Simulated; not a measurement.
# Pr3Sb3BeSe, PBE +U: a self-consistent calculation at fixed positions

Program: an electronic-structure code (development build), plane waves with its own PAW datasets. The cell is a stack of two films. It was generated, and needn't be a real material.

## Input

Lengths are in Å, energies in eV and positions fractional. Keys for the starting density, mixing and convergence are left out.

```yaml
crystal:
  lattice:
    - [4.090538, 0.003312, 0.08158]
    - [-2.048137, -3.593966, -0.056226]
    - [0.329074, 0.071896, 16.210499]
  atoms:
    - { symbol: Pr, position: [0.545859, 0.37858, 0.204214], spin: 2.0 }
    - { symbol: Pr, position: [0.131257, 0.750029, 0.496394], spin: 2.0 }
    - { symbol: Pr, position: [0.833944, 0.048213, 0.762499], spin: 2.0 }
    - { symbol: Sb, position: [0.199067, 0.625229, 0.069785] }
    - { symbol: Sb, position: [0.880646, 0.007981, 0.366247] }
    - { symbol: Sb, position: [0.468308, 0.31775, 0.612518] }
    - { symbol: Be, position: [0.90794, 0.279236, 0.925139] }
    - { symbol: Se, position: [0.571223, 0.610267, 0.957982] }
kpoints:
  mp_grid: { grid: [5, 5, 2], shift: [0.0, 0.5, 0.0] }
magnetization:
  spin_polarized: true
scf:
  occupations: { method: gaussian, width: 0.0397 }
  lower_state_search: full
hamiltonian:
  pseudopotentials: { kind: paw }
  xc: pbe
  hubbard:
    projectors: all-electron-ortho-atomic
    sites: [{ species: Pr, l: f, u_eff: 3.35 }]
basis:
  ecutwfc: 420
```

## Result

- Free energy: -45818.4814 eV per cell, -5727.3102 eV per atom (its zero depends on the PAW datasets)
- Energy extrapolated to zero smearing: -45818.4796 eV per cell
- Valence electrons: 102
- k-points at the start of the run: 26
- Spin: collinear
- Total spin moment of the cell: about 1.5 μB

Electrons near each atom are the smooth valence density's integral over a sphere (radii in Å: Pr 1.40, Sb 1.40, Be 1.31, Se 1.40). The spheres may overlap, only waves up to 11 Å⁻¹ are summed, and the values aren't ionic charges. The spin moments are the program's own, from other spheres that don't overlap.

| Atom | Electrons | Spin moment, μB |
|---|---|---|
| Pr 1 | 10.34 | 2.12 |
| Pr 2 | 10.52 | 1.97 |
| Pr 3 | 10.35 | -2.21 |
| Sb 4 | 13.34 | 0.00 |
| Sb 5 | 13.16 | -0.04 |
| Sb 6 | 13.28 | 0.00 |
| Be 7 | 1.69 | -0.06 |
| Se 8 | 15.16 | -0.01 |

Long-wave Fourier components of the smooth valence density, as its integral over the cell times exp(-iG·r), in electrons:

| h k l | d, Å | Re | Im |
|---|---|---|---|
| 0 0 1 | 16.200 | 1.20 | -2.47 |
| 0 0 2 | 8.100 | 14.1 | -5.49 |
| 0 0 3 | 5.400 | 10.8 | -1.16 |
| 0 0 4 | 4.050 | 0.84 | 0.76 |
| 0 1 0 | 3.592 | -9.00 | 4.35 |
| 1 -1 0 | 3.555 | 14.9 | 3.06 |
| 1 0 0 | 3.551 | -7.82 | 3.69 |
| 0 1 -1 | 3.514 | -24.5 | 10.6 |
| 1 -1 1 | 3.501 | -1.28 | 15.8 |
| 0 1 1 | 3.501 | -15.1 | 13.5 |
| 1 0 1 | 3.491 | -13.8 | -6.53 |
| 1 0 -1 | 3.447 | -7.10 | 5.85 |
| 1 -1 -1 | 3.444 | 0.06 | 8.52 |
| 1 -1 2 | 3.304 | -21.4 | 8.75 |

This state isn't known to be the ground state. An open f shell has many self-consistent states, and a run often ends in a higher one.
